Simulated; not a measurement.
# O6FeNi2, LDA: a self-consistent calculation at fixed positions

Program: an electronic-structure code (development build), plane waves with its own PAW datasets. The cell is a known structure type with other elements put in, at an estimated volume. It was generated, and needn't be a real material.

## Input

Lengths are in Å, energies in eV and positions fractional. Keys for the starting density, mixing and convergence are left out.

```yaml
crystal:
  lattice:
    - [0.0, 3.41297504, 0.0]
    - [4.47287446, -1.70648702, 0.0]
    - [2.3373166, 0.0, -5.91846233]
  atoms:
    - { symbol: O, position: [0.995, 0.94, 0.716] }
    - { symbol: O, position: [0.055, 0.06, 0.284] }
    - { symbol: O, position: [0.703, 0.384, 0.432] }
    - { symbol: O, position: [0.319, 0.616, 0.568] }
    - { symbol: O, position: [0.703, 0.304, 0.891] }
    - { symbol: O, position: [0.399, 0.696, 0.109] }
    - { symbol: Fe, position: [0.0, 0.0, 0.0] }
    - { symbol: Ni, position: [0.826, 0.618, 0.653] }
    - { symbol: Ni, position: [0.208, 0.382, 0.347] }
kpoints:
  mp_grid: { grid: [6, 4, 3], shift: [0.0, 0.0, 0.0] }
magnetization:
  spin_polarized: false
scf:
  occupations: { method: fermi_dirac }
  lower_state_search: "off"
hamiltonian:
  pseudopotentials: { kind: paw }
  xc: lda
basis:
  ecutwfc: 420
```

## Result

- Free energy: -19286.7555 eV per cell, -2142.9728 eV per atom (its zero depends on the PAW datasets)
- Energy extrapolated to zero smearing: -19286.6198 eV per cell
- Valence electrons: 88
- k-points at the start of the run: 38
- Spin: not polarised

Electrons near each atom are the smooth valence density's integral over a sphere (radii in Å: O 0.95, Fe 1.40, Ni 1.38). The spheres may overlap, only waves up to 11 Å⁻¹ are summed, and the values aren't ionic charges.

| Atom | Electrons |
|---|---|
| O 1 | 5.64 |
| O 2 | 5.64 |
| O 3 | 5.63 |
| O 4 | 5.63 |
| O 5 | 5.62 |
| O 6 | 5.62 |
| Fe 7 | 15.93 |
| Ni 8 | 20.04 |
| Ni 9 | 20.04 |

Long-wave Fourier components of the smooth valence density, as its integral over the cell times exp(-iG·r), in electrons:

| h k l | d, Å | Re | Im |
|---|---|---|---|
| 0 0 1 | 5.918 | -8.29 | 0.00 |
| 0 1 1 | 4.207 | 10.9 | 0.00 |
| 0 1 0 | 4.160 | -10.7 | 0.00 |
| 1 0 0 | 3.158 | 21.9 | -0.55 |
| 1 -1 0 | 3.158 | 21.9 | -0.55 |
| 0 1 2 | 2.984 | 36.3 | 0.00 |
| 1 0 1 | 2.963 | -19.5 | 5.51 |
| 1 -1 -1 | 2.963 | -19.5 | 5.51 |
| 0 0 2 | 2.959 | 1.55 | 0.00 |
| 0 1 -1 | 2.934 | 39.1 | 0.00 |
| 1 0 -1 | 2.637 | 24.2 | -1.56 |
| 1 -1 1 | 2.637 | 24.2 | -1.56 |
| 1 -1 -2 | 2.327 | 8.29 | 1.57 |
| 1 0 2 | 2.327 | 8.29 | 1.57 |

This state isn't known to be the ground state.
